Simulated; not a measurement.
# RbClO3, PBE: a self-consistent calculation at fixed positions

Program: an electronic-structure code (development build), plane waves with its own PAW datasets. The cell is a crystal's, with a point defect. It was generated, and needn't be a real material.

## Input

Lengths are in Å, energies in eV and positions fractional. Keys for the starting density, mixing and convergence are left out.

```yaml
crystal:
  lattice:
    - [2.912008, 1.772077, 2.6711]
    - [-2.91047, 1.730599, 2.696154]
    - [-0.035151, -3.458151, 2.654885]
  atoms:
    - { symbol: Rb, position: [0.004096, 0.977014, 0.001661] }
    - { symbol: Cl, position: [0.522581, 0.163159, 0.521443] }
    - { symbol: O, position: [0.55025, 0.516736, 0.137276] }
    - { symbol: O, position: [0.129579, 0.536083, 0.536111] }
    - { symbol: O, position: [0.456564, 0.461242, 0.466588] }
kpoints:
  mp_grid: { grid: [4, 4, 4], shift: [0.0, 0.0, 0.0] }
magnetization:
  spin_polarized: false
scf:
  occupations: { method: fermi_dirac }
  lower_state_search: "off"
hamiltonian:
  pseudopotentials: { kind: paw }
  xc: pbe
basis:
  ecutwfc: 420
```

## Result

- Free energy: -6037.3397 eV per cell, -1207.4679 eV per atom (its zero depends on the PAW datasets)
- Energy extrapolated to zero smearing: -6037.3397 eV per cell
- Valence electrons: 34
- k-points at the start of the run: 36
- Spin: not polarised

Electrons near each atom are the smooth valence density's integral over a sphere (radii in Å: Rb 1.40, Cl 1.28, O 0.95). The spheres may overlap, only waves up to 11 Å⁻¹ are summed, and the values aren't ionic charges.

| Atom | Electrons |
|---|---|
| Rb 1 | 7.51 |
| Cl 2 | 8.02 |
| O 3 | 5.59 |
| O 4 | 5.63 |
| O 5 | 6.42 |

Long-wave Fourier components of the smooth valence density, as the integral over the cell of the density times exp(-iG·r), in electrons:

| h k l | d, Å | Re | Im |
|---|---|---|---|
| 0 0 1 | 4.346 | -5.27 | -3.27 |
| 1 0 0 | 4.308 | -4.87 | -2.99 |
| 0 1 0 | 4.300 | -6.58 | -2.77 |
| 1 1 0 | 3.195 | 8.63 | 8.09 |
| 0 1 1 | 3.159 | 8.29 | 7.54 |
| 1 0 1 | 3.122 | 7.58 | 8.85 |
| 1 0 -1 | 3.001 | 3.98 | 0.32 |
| 0 1 -1 | 2.964 | 7.03 | 0.39 |
| 1 -1 0 | 2.911 | 6.32 | -1.62 |
| 1 1 1 | 2.674 | 3.62 | -12.4 |
| 1 1 -1 | 2.485 | 7.06 | -3.96 |
| 1 -1 -1 | 2.437 | 7.29 | 3.18 |
| 1 -1 1 | 2.401 | 5.47 | -5.48 |
| 0 0 2 | 2.173 | 9.40 | -4.16 |

This state isn't known to be the ground state.
